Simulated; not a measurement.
# Cu3N, r2SCAN: a self-consistent calculation at fixed positions

Program: an electronic-structure code (development build), plane waves with its own PAW datasets. The cell matches entry 1010167 of the Crystallography Open Database, at 1.041 times its volume per atom.

## Input

Lengths are in Å, energies in eV and positions fractional. Keys for the starting density, mixing and convergence are left out.

```yaml
crystal:
  lattice:
    - [3.858425, 0.0, 0.0]
    - [0.0, 3.858425, 0.0]
    - [0.0, 0.0, 3.858425]
  atoms:
    - { symbol: Cu, position: [0.5, 0.0, 0.0] }
    - { symbol: Cu, position: [0.0, 0.5, 0.0] }
    - { symbol: Cu, position: [0.0, 0.0, 0.5] }
    - { symbol: "N", position: [0.0, 0.0, 0.0] }
kpoints:
  mp_grid: { grid: [5, 5, 5], shift: [0.0, 0.0, 0.0] }
magnetization:
  spin_polarized: false
scf:
  occupations: { method: fermi_dirac }
  lower_state_search: "off"
hamiltonian:
  pseudopotentials: { kind: paw }
  xc: r2scan
basis:
  ecutwfc: 500
```

## Result

- Free energy: -20277.5242 eV per cell, -5069.3810 eV per atom (its zero depends on the PAW datasets)
- Energy extrapolated to zero smearing: -20277.5241 eV per cell
- Valence electrons: 62
- k-points at the start of the run: 10
- Spin: not polarised

Electrons near each atom are the smooth valence density's integral over a sphere (radii in Å: Cu 1.40, N 1.02). The spheres may overlap, only waves up to 11 Å⁻¹ are summed, and the values aren't ionic charges.

| Atom | Electrons |
|---|---|
| Cu 1 | 18.93 |
| Cu 2 | 18.93 |
| Cu 3 | 18.93 |
| N 4 | 5.04 |

Long-wave Fourier components of the smooth valence density, as its integral over the cell times exp(-iG·r), in electrons:

| h k l | d, Å | Re | Im |
|---|---|---|---|
| 0 0 1 | 3.858 | 19.9 | 0.00 |
| 0 1 0 | 3.858 | 19.9 | 0.00 |
| 1 0 0 | 3.858 | 19.9 | 0.00 |
| 0 1 1 | 2.728 | -10.8 | 0.00 |
| 0 1 -1 | 2.728 | -10.8 | 0.00 |
| 1 0 1 | 2.728 | -10.8 | 0.00 |
| 1 0 -1 | 2.728 | -10.8 | 0.00 |
| 1 1 0 | 2.728 | -10.8 | 0.00 |
| 1 -1 0 | 2.728 | -10.8 | 0.00 |
| 1 1 1 | 2.228 | -34.6 | 0.00 |
| 1 1 -1 | 2.228 | -34.6 | 0.00 |
| 1 -1 1 | 2.228 | -34.6 | 0.00 |
| 1 -1 -1 | 2.228 | -34.6 | 0.00 |
| 0 0 2 | 1.929 | 35.2 | 0.00 |

This state isn't known to be the ground state.
